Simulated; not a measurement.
# ZrSnPt, PBE: a self-consistent calculation at fixed positions

Program: an electronic-structure code (development build), plane waves with its own PAW datasets. The cell is a known structure type with other elements put in, then strained and with its atoms displaced. It was generated, and needn't be a real material.

## Input

Lengths are in Å, energies in eV and positions fractional. Keys for the starting density, mixing and convergence are left out.

```yaml
crystal:
  lattice:
    - [-0.029179, 3.036975, 3.319431]
    - [3.268951, -0.065797, 3.356048]
    - [3.181637, 2.986279, 0.021517]
  atoms:
    - { symbol: Zr, position: [0.042783, 0.971643, 0.921629] }
    - { symbol: Sn, position: [0.343843, 0.218298, 0.183076] }
    - { symbol: Pt, position: [0.553204, 0.475401, 0.434573] }
kpoints:
  mp_grid: { grid: [5, 5, 5], shift: [0.0, 0.0, 0.5] }
magnetization:
  spin_polarized: false
scf:
  occupations: { method: fermi_dirac, width: 0.1114 }
  lower_state_search: "off"
hamiltonian:
  pseudopotentials: { kind: paw }
  xc: pbe
basis:
  ecutwfc: 420
```

## Result

- Free energy: -22731.6037 eV per cell, -7577.2012 eV per atom (its zero depends on the PAW datasets)
- Energy extrapolated to zero smearing: -22731.5694 eV per cell
- Valence electrons: 44
- k-points at the start of the run: 63
- Spin: not polarised

Electrons near each atom are the smooth valence density's integral over a sphere (radii in Å: Zr 1.40, Sn 1.40, Pt 1.40). The spheres may overlap, only waves up to 11 Å⁻¹ are summed, and the values aren't ionic charges.

| Atom | Electrons |
|---|---|
| Zr 1 | 10.03 |
| Sn 2 | 12.71 |
| Pt 3 | 16.98 |

Long-wave Fourier components of the smooth valence density, as the integral over the cell of the density times exp(-iG·r), in electrons:

| h k l | d, Å | Re | Im |
|---|---|---|---|
| 0 1 0 | 3.765 | -3.66 | -10.2 |
| 1 0 0 | 3.712 | -10.5 | -5.64 |
| 1 1 1 | 3.659 | -6.05 | 9.38 |
| 0 0 1 | 3.629 | -1.51 | -10.3 |
| 1 1 0 | 3.327 | 9.98 | 0.68 |
| 0 1 1 | 3.238 | 7.69 | 5.11 |
| 1 0 1 | 3.043 | 8.55 | 3.59 |
| 1 2 1 | 2.341 | 17.3 | 6.86 |
| 1 0 -1 | 2.300 | 12.0 | -13.4 |
| 1 -1 0 | 2.260 | 14.6 | -9.63 |
| 0 1 -1 | 2.250 | 17.1 | -4.46 |
| 2 1 1 | 2.240 | 16.5 | -3.45 |
| 1 1 2 | 2.178 | 13.4 | 9.81 |
| 1 2 0 | 2.003 | -2.11 | 5.48 |

This state isn't known to be the ground state.
